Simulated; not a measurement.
# NbPt3, PBE0: a self-consistent calculation at fixed positions

Program: an electronic-structure code (development build), plane waves with its own PAW datasets. The cell is a known structure type with other elements put in, then strained and with its atoms displaced. It was generated, and needn't be a real material.

## Input

Lengths are in Å, energies in eV and positions fractional. Keys for the starting density, mixing and convergence are left out.

```yaml
crystal:
  lattice:
    - [0.001132, 3.995207, 0.006017]
    - [4.105665, 0.001132, 0.040864]
    - [2.01189, 1.992058, -4.033114]
  atoms:
    - { symbol: Nb, position: [0.031101, 0.956868, 0.045422] }
    - { symbol: Pt, position: [0.763319, 0.215764, 0.509938] }
    - { symbol: Pt, position: [0.257555, 0.746586, 0.478518] }
    - { symbol: Pt, position: [0.458518, 0.450704, 0.045237] }
kpoints:
  mp_grid: { grid: [4, 3, 3], shift: [0, 0, 0] }
magnetization:
  spin_polarized: false
scf:
  occupations: { method: fermi_dirac }
hamiltonian:
  pseudopotentials: { kind: paw }
  xc: pbe0
basis:
  ecutwfc: 420
```

## Result

The hybrid ran on the mesh above. Its free energy and density were then corrected to a 5×5×5 mesh, by adding the change that a PBE run showed between the two meshes.

- Free energy: -42123.3312 eV per cell, -10530.8328 eV per atom (its zero depends on the PAW datasets)
- Valence electrons: 67
- k-points at the start of the run: 19
- Spin: not polarised

Electrons near each atom are the smooth valence density's integral over a sphere (radii in Å: Nb 1.40, Pt 1.40). The spheres may overlap, only waves up to 11 Å⁻¹ are summed, and the values aren't ionic charges.

| Atom | Electrons |
|---|---|
| Nb 1 | 11.23 |
| Pt 2 | 17.08 |
| Pt 3 | 17.14 |
| Pt 4 | 17.15 |

Long-wave Fourier components of the smooth valence density, as the integral over the cell of the density times exp(-iG·r), in electrons:

| h k l | d, Å | Re | Im |
|---|---|---|---|
| 0 0 1 | 4.056 | -5.52 | -7.26 |
| 0 1 0 | 3.693 | -1.89 | -1.43 |
| 0 1 1 | 3.633 | -4.58 | -0.45 |
| 1 0 0 | 3.588 | -3.90 | -4.83 |
| 1 0 1 | 3.580 | -8.46 | -3.37 |
| 1 1 1 | 2.864 | -4.57 | -0.26 |
| 1 -1 0 | 2.862 | -4.30 | 0.41 |
| 1 1 0 | 2.357 | 28.1 | 5.67 |
| 1 -1 1 | 2.352 | 27.0 | -8.27 |
| 1 -1 -1 | 2.326 | 28.2 | -2.49 |
| 1 1 2 | 2.322 | 27.9 | -0.20 |
| 0 1 -1 | 2.279 | -5.72 | -2.20 |
| 1 0 -1 | 2.242 | -0.88 | -3.76 |
| 0 1 2 | 2.237 | -4.72 | 0.30 |

This state isn't known to be the ground state.
